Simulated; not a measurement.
# Sn2Ru2As2O2, r2SCAN: a self-consistent calculation at fixed positions

Program: an electronic-structure code (development build), plane waves with its own PAW datasets. The cell is a known structure type with other elements put in, at an estimated volume. It was generated, and needn't be a real material.

## Input

Lengths are in Å, energies in eV and positions fractional. Keys for the starting density, mixing and convergence are left out.

```yaml
crystal:
  lattice:
    - [3.99712485, 0.0, 0.0]
    - [0.0, 3.99712485, 0.0]
    - [0.0, 0.0, 8.01432801]
  atoms:
    - { symbol: Sn, position: [0.25, 0.25, 0.13338] }
    - { symbol: Sn, position: [0.75, 0.75, 0.86662] }
    - { symbol: Ru, position: [0.75, 0.25, 0.5] }
    - { symbol: Ru, position: [0.25, 0.75, 0.5] }
    - { symbol: As, position: [0.25, 0.25, 0.6664] }
    - { symbol: As, position: [0.75, 0.75, 0.3336] }
    - { symbol: O, position: [0.75, 0.25, 0.0] }
    - { symbol: O, position: [0.25, 0.75, 0.0] }
kpoints:
  mp_grid: { grid: [5, 5, 3], shift: [0.0, 0.0, 0.5] }
magnetization:
  spin_polarized: false
scf:
  occupations: { method: methfessel_paxton, width: 0.0103 }
  lower_state_search: "off"
hamiltonian:
  pseudopotentials: { kind: paw }
  xc: r2scan
basis:
  ecutwfc: 500
```

## Result

- Free energy: -34724.0195 eV per cell, -4340.5024 eV per atom (its zero depends on the PAW datasets)
- Energy extrapolated to zero smearing: -34724.0195 eV per cell
- Valence electrons: 102
- k-points at the start of the run: 12
- Spin: not polarised

Electrons near each atom are the smooth valence density's integral over a sphere (radii in Å: Sn 1.40, Ru 1.40, As 1.40, O 0.95). The spheres may overlap, only waves up to 11 Å⁻¹ are summed, and the values aren't ionic charges.

| Atom | Electrons |
|---|---|
| Sn 1 | 12.11 |
| Sn 2 | 12.11 |
| Ru 3 | 15.49 |
| Ru 4 | 15.49 |
| As 5 | 14.57 |
| As 6 | 14.57 |
| O 7 | 5.67 |
| O 8 | 5.67 |

Long-wave Fourier components of the smooth valence density, as its integral over the cell times exp(-iG·r), in electrons:

| h k l | d, Å | Re | Im |
|---|---|---|---|
| 0 0 1 | 8.014 | -15.2 | 0.00 |
| 0 0 2 | 4.007 | 20.1 | 0.00 |
| 0 1 1 | 3.577 | 5.51 | 0.00 |
| 0 1 -1 | 3.577 | -5.51 | 0.00 |
| 1 0 1 | 3.577 | 5.51 | 0.00 |
| 1 0 -1 | 3.577 | -5.51 | 0.00 |
| 0 1 2 | 2.830 | -32.1 | 0.00 |
| 0 1 -2 | 2.830 | 32.1 | 0.00 |
| 1 0 2 | 2.830 | -32.1 | 0.00 |
| 1 0 -2 | 2.830 | 32.1 | 0.00 |
| 1 1 0 | 2.826 | -7.74 | 0.00 |
| 1 -1 0 | 2.826 | 7.74 | 0.00 |
| 0 0 3 | 2.671 | -2.32 | 0.00 |
| 1 1 1 | 2.666 | -9.36 | 0.00 |

This state isn't known to be the ground state.
